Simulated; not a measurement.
# In8Ge3N4, PBE: a self-consistent calculation at fixed positions

Program: an electronic-structure code (development build), plane waves with its own PAW datasets. The cell is a known structure type with other elements put in, then strained and with its atoms displaced. It was generated, and needn't be a real material.

## Input

Lengths are in Å, energies in eV and positions fractional. Keys for the starting density, mixing and convergence are left out.

```yaml
crystal:
  lattice:
    - [3.929294, 0.005088, -0.025813]
    - [-1.96024, 3.400149, -0.002475]
    - [-0.150531, -2.370011, 22.31439]
  atoms:
    - { symbol: In, position: [0.688505, 0.3464, 0.053057] }
    - { symbol: In, position: [0.249784, 0.476428, 0.68065] }
    - { symbol: Ge, position: [0.167014, 0.374773, 0.565488] }
    - { symbol: In, position: [0.938697, 0.878993, 0.80989] }
    - { symbol: In, position: [0.058009, 0.132652, 0.189862] }
    - { symbol: "N", position: [0.712002, 0.431178, 0.162732] }
    - { symbol: In, position: [0.864495, 0.693771, 0.556672] }
    - { symbol: Ge, position: [0.79857, 0.611344, 0.434211] }
    - { symbol: In, position: [0.295429, 0.626108, 0.944764] }
    - { symbol: "N", position: [0.261869, 0.5474, 0.834178] }
    - { symbol: In, position: [0.147389, 0.31241, 0.447244] }
    - { symbol: "N", position: [0.111382, 0.214839, 0.302587] }
    - { symbol: Ge, position: [0.998597, 0.00942, 0.001571] }
    - { symbol: "N", position: [0.87641, 0.792591, 0.701517] }
    - { symbol: In, position: [0.779856, 0.565971, 0.323872] }
kpoints:
  mp_grid: { grid: [5, 5, 1], shift: [0.0, 0.0, 0.0] }
magnetization:
  spin_polarized: false
scf:
  occupations: { method: fermi_dirac }
  lower_state_search: "off"
hamiltonian:
  pseudopotentials: { kind: paw }
  xc: pbe
basis:
  ecutwfc: 420
```

## Result

- Free energy: -59192.1976 eV per cell, -3946.1465 eV per atom (its zero depends on the PAW datasets)
- Energy extrapolated to zero smearing: -59192.1515 eV per cell
- Valence electrons: 166
- k-points at the start of the run: 13
- Spin: not polarised

Electrons near each atom are the smooth valence density's integral over a sphere (radii in Å: In 1.40, Ge 1.40, N 1.02). The spheres may overlap, only waves up to 11 Å⁻¹ are summed, and the values aren't ionic charges.

| Atom | Electrons |
|---|---|
| In 1 | 11.66 |
| In 2 | 11.48 |
| Ge 3 | 13.88 |
| In 4 | 11.33 |
| In 5 | 11.29 |
| N 6 | 4.56 |
| In 7 | 12.13 |
| Ge 8 | 13.83 |
| In 9 | 11.60 |
| N 10 | 4.57 |
| In 11 | 12.09 |
| N 12 | 4.58 |
| Ge 13 | 13.39 |
| N 14 | 4.62 |
| In 15 | 11.48 |

Long-wave Fourier components of the smooth valence density, as its integral over the cell times exp(-iG·r), in electrons:

| h k l | d, Å | Re | Im |
|---|---|---|---|
| 0 0 1 | 22.302 | -11.3 | 0.55 |
| 0 0 2 | 11.151 | 24.4 | 0.08 |
| 0 0 3 | 7.434 | 4.62 | -1.31 |
| 0 0 4 | 5.575 | 13.2 | -0.63 |
| 0 0 5 | 4.460 | 21.6 | 1.10 |
| 0 0 6 | 3.717 | 15.1 | -1.49 |
| 0 1 -1 | 3.400 | 47.3 | -1.71 |
| 1 0 0 | 3.399 | 45.3 | 0.49 |
| 1 -1 0 | 3.396 | 39.7 | 2.51 |
| 1 0 -1 | 3.394 | -28.9 | -0.81 |
| 0 1 0 | 3.382 | -31.1 | -0.92 |
| 1 -1 1 | 3.379 | -28.7 | 0.21 |
| 0 1 -2 | 3.340 | 8.54 | -1.61 |
| 1 -1 -1 | 3.335 | 8.26 | 1.39 |

This state isn't known to be the ground state.
